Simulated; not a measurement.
# W4, PBE: a self-consistent calculation at fixed positions

Program: an electronic-structure code (development build), plane waves with its own PAW datasets. The cell is strained, with displaced atoms. It was generated, and needn't be a real material.

## Input

Lengths are in Å, energies in eV and positions fractional. Keys for the starting density, mixing and convergence are left out.

```yaml
crystal:
  lattice:
    - [-1.565701, 1.421767, 4.851317]
    - [3.165734, -0.088126, 3.275031]
    - [-0.003161, 3.09527, -0.084965]
  atoms:
    - { symbol: W, position: [0.003132, 0.999538, 0.990038] }
    - { symbol: W, position: [0.006034, 0.499202, 0.495279] }
    - { symbol: W, position: [0.498014, 0.253956, 0.748388] }
    - { symbol: W, position: [0.500712, 0.746128, 0.243347] }
kpoints:
  mp_grid: { grid: [4, 5, 6], shift: [0.0, 0.5, 0.5] }
magnetization:
  spin_polarized: false
scf:
  occupations: { method: fermi_dirac }
  lower_state_search: "off"
hamiltonian:
  pseudopotentials: { kind: paw }
  xc: pbe
basis:
  ecutwfc: 420
```

## Result

- Free energy: -41539.1059 eV per cell, -10384.7765 eV per atom (its zero depends on the PAW datasets)
- Energy extrapolated to zero smearing: -41539.0688 eV per cell
- Valence electrons: 56
- k-points at the start of the run: 60
- Spin: not polarised

Electrons near each atom are the smooth valence density's integral over a sphere (radii in Å: W 1.40). The spheres may overlap, only waves up to 11 Å⁻¹ are summed, and the values aren't ionic charges.

| Atom | Electrons |
|---|---|
| W 1 | 12.67 |
| W 2 | 12.68 |
| W 3 | 12.68 |
| W 4 | 12.67 |

Long-wave Fourier components of the smooth valence density, as its integral over the cell times exp(-iG·r), in electrons:

| h k l | d, Å | Re | Im |
|---|---|---|---|
| 1 0 0 | 4.524 | -0.01 | -0.69 |
| 1 1 0 | 4.120 | 0.32 | 0.16 |
| 0 1 0 | 4.012 | -0.48 | -0.02 |
| 0 0 1 | 2.958 | 0.22 | 0.25 |
| 1 0 1 | 2.894 | -0.11 | 0.36 |
| 0 1 -1 | 2.604 | -0.01 | -0.19 |
| 2 1 0 | 2.553 | -0.09 | 0.20 |
| 1 1 1 | 2.513 | 0.00 | -0.10 |
| 1 -1 0 | 2.476 | 0.39 | 0.11 |
| 1 1 -1 | 2.306 | 20.2 | -0.94 |
| 1 2 0 | 2.275 | 19.7 | -0.17 |
| 2 0 0 | 2.262 | 19.4 | -0.48 |
| 1 -1 1 | 2.211 | 18.7 | 0.41 |
| 0 1 1 | 2.207 | 18.6 | 0.70 |

This state isn't known to be the ground state.
